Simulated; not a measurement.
# Se4HgIn2, r2SCAN: a self-consistent calculation at fixed positions

Program: an electronic-structure code (development build), plane waves with its own PAW datasets. The cell is strained, with displaced atoms. It was generated, and needn't be a real material.

## Input

Lengths are in Å, energies in eV and positions fractional. Keys for the starting density, mixing and convergence are left out.

```yaml
crystal:
  lattice:
    - [0.016991, 5.697867, -0.060049]
    - [5.752689, 0.016991, -0.073331]
    - [2.959901, 2.918895, -5.936209]
  atoms:
    - { symbol: Se, position: [0.34226, 0.423, 0.779162] }
    - { symbol: Se, position: [0.601655, 0.130936, 0.28703] }
    - { symbol: Se, position: [0.899749, 0.891032, 0.704317] }
    - { symbol: Se, position: [0.122983, 0.630659, 0.326431] }
    - { symbol: Hg, position: [0.035439, 0.980374, 0.952826] }
    - { symbol: In, position: [0.755063, 0.253808, 0.468978] }
    - { symbol: In, position: [0.497104, 0.47312, 0.031406] }
kpoints:
  mp_grid: { grid: [4, 4, 3], shift: [0.5, 0.0, 0.0] }
magnetization:
  spin_polarized: false
scf:
  occupations: { method: fermi_dirac }
  lower_state_search: "off"
hamiltonian:
  pseudopotentials: { kind: paw }
  xc: r2scan
basis:
  ecutwfc: 500
```

## Result

- Free energy: -46965.9420 eV per cell, -6709.4203 eV per atom (its zero depends on the PAW datasets)
- Energy extrapolated to zero smearing: -46965.9420 eV per cell
- Valence electrons: 110
- k-points at the start of the run: 24
- Spin: not polarised

Electrons near each atom are the smooth valence density's integral over a sphere (radii in Å: Se 1.40, Hg 1.40, In 1.40). The spheres may overlap, only waves up to 11 Å⁻¹ are summed, and the values aren't ionic charges.

| Atom | Electrons |
|---|---|
| Se 1 | 15.09 |
| Se 2 | 15.44 |
| Se 3 | 15.16 |
| Se 4 | 14.97 |
| Hg 5 | 18.59 |
| In 6 | 11.77 |
| In 7 | 11.57 |

Long-wave Fourier components of the smooth valence density, as the integral over the cell of the density times exp(-iG·r), in electrons:

| h k l | d, Å | Re | Im |
|---|---|---|---|
| 0 0 1 | 5.867 | 5.27 | 2.03 |
| 0 1 1 | 5.217 | -2.89 | 8.78 |
| 1 0 1 | 5.167 | 4.65 | -3.73 |
| 0 1 0 | 5.113 | 4.52 | -7.73 |
| 1 0 0 | 5.083 | 8.64 | 1.56 |
| 1 1 1 | 4.059 | 13.8 | -2.98 |
| 1 -1 0 | 4.036 | 12.6 | -3.91 |
| 1 1 2 | 3.390 | 12.4 | -31.9 |
| 1 -1 -1 | 3.330 | 41.1 | -49.9 |
| 1 -1 1 | 3.321 | 28.2 | 42.6 |
| 1 1 0 | 3.288 | 32.4 | 45.4 |
| 0 1 2 | 3.273 | 7.46 | -6.67 |
| 1 0 2 | 3.256 | 14.3 | 12.1 |
| 0 1 -1 | 3.197 | 7.20 | -0.23 |

This state isn't known to be the ground state.
